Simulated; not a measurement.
# Ge6Ga2As4In4, r2SCAN: a self-consistent calculation at fixed positions

Program: an electronic-structure code (development build), plane waves with its own PAW datasets. The cell is a stack of two films. It was generated, and needn't be a real material.

## Input

Lengths are in Å, energies in eV and positions fractional. Keys for the starting density, mixing and convergence are left out.

```yaml
crystal:
  lattice:
    - [4.225117, 0.002328, 0.001617]
    - [-0.002328, -4.186197, 0.000106]
    - [0.008183, -0.000535, 21.422459]
  atoms:
    - { symbol: Ge, position: [0.424359, 0.705075, 0.157219] }
    - { symbol: Ge, position: [0.413899, 0.679107, 0.353701] }
    - { symbol: Ge, position: [0.947496, 0.755537, 0.043212] }
    - { symbol: Ge, position: [0.956324, 0.776849, 0.257736] }
    - { symbol: Ge, position: [0.940385, 0.183039, 0.148324] }
    - { symbol: Ge, position: [0.862224, 0.252334, 0.341204] }
    - { symbol: Ga, position: [0.376647, 0.261077, 0.042044] }
    - { symbol: Ga, position: [0.446872, 0.218292, 0.252509] }
    - { symbol: As, position: [0.999998, 0.704248, 0.468308] }
    - { symbol: As, position: [0.517194, 0.132144, 0.579081] }
    - { symbol: As, position: [0.070046, 0.581787, 0.733941] }
    - { symbol: As, position: [0.523919, 0.13754, 0.877253] }
    - { symbol: In, position: [0.023871, 0.10197, 0.537391] }
    - { symbol: In, position: [0.52174, 0.677525, 0.667941] }
    - { symbol: In, position: [0.063354, 0.091428, 0.807425] }
    - { symbol: In, position: [0.505416, 0.604832, 0.928073] }
kpoints:
  mp_grid: { grid: [4, 4, 1], shift: [0.0, 0.5, 0.5] }
magnetization:
  spin_polarized: false
scf:
  occupations: { method: fermi_dirac }
  lower_state_search: "off"
hamiltonian:
  pseudopotentials: { kind: paw }
  xc: r2scan
basis:
  ecutwfc: 500
```

## Result

- Free energy: -75296.5987 eV per cell, -4706.0374 eV per atom (its zero depends on the PAW datasets)
- Energy extrapolated to zero smearing: -75296.5034 eV per cell
- Valence electrons: 222
- k-points at the start of the run: 8
- Spin: not polarised

Electrons near each atom are the smooth valence density's integral over a sphere (radii in Å: Ge 1.40, Ga 1.40, As 1.40, In 1.40). The spheres may overlap, only waves up to 11 Å⁻¹ are summed, and the values aren't ionic charges.

| Atom | Electrons |
|---|---|
| Ge 1 | 12.66 |
| Ge 2 | 12.66 |
| Ge 3 | 12.65 |
| Ge 4 | 12.81 |
| Ge 5 | 12.64 |
| Ge 6 | 12.80 |
| Ga 7 | 11.80 |
| Ga 8 | 11.94 |
| As 9 | 14.09 |
| As 10 | 14.44 |
| As 11 | 14.27 |
| As 12 | 14.52 |
| In 13 | 12.03 |
| In 14 | 11.50 |
| In 15 | 11.57 |
| In 16 | 11.69 |

Long-wave Fourier components of the smooth valence density, as its integral over the cell times exp(-iG·r), in electrons:

| h k l | d, Å | Re | Im |
|---|---|---|---|
| 0 0 1 | 21.422 | 3.66 | -18.2 |
| 0 0 2 | 10.711 | -11.3 | -4.90 |
| 0 0 3 | 7.141 | -3.13 | 9.40 |
| 0 0 4 | 5.356 | 0.57 | -19.6 |
| 0 0 5 | 4.285 | -15.9 | 7.36 |
| 1 0 0 | 4.225 | 0.45 | -7.89 |
| 0 1 0 | 4.186 | 6.00 | 3.87 |
| 1 0 1 | 4.146 | -9.47 | -12.6 |
| 1 0 -1 | 4.145 | -21.4 | 3.00 |
| 0 1 1 | 4.109 | 0.89 | -4.90 |
| 0 1 -1 | 4.108 | -6.37 | -6.67 |
| 1 0 2 | 3.931 | -7.46 | 1.09 |
| 1 0 -2 | 3.929 | 0.63 | 4.38 |
| 0 1 2 | 3.899 | 9.14 | -6.11 |

This state isn't known to be the ground state.
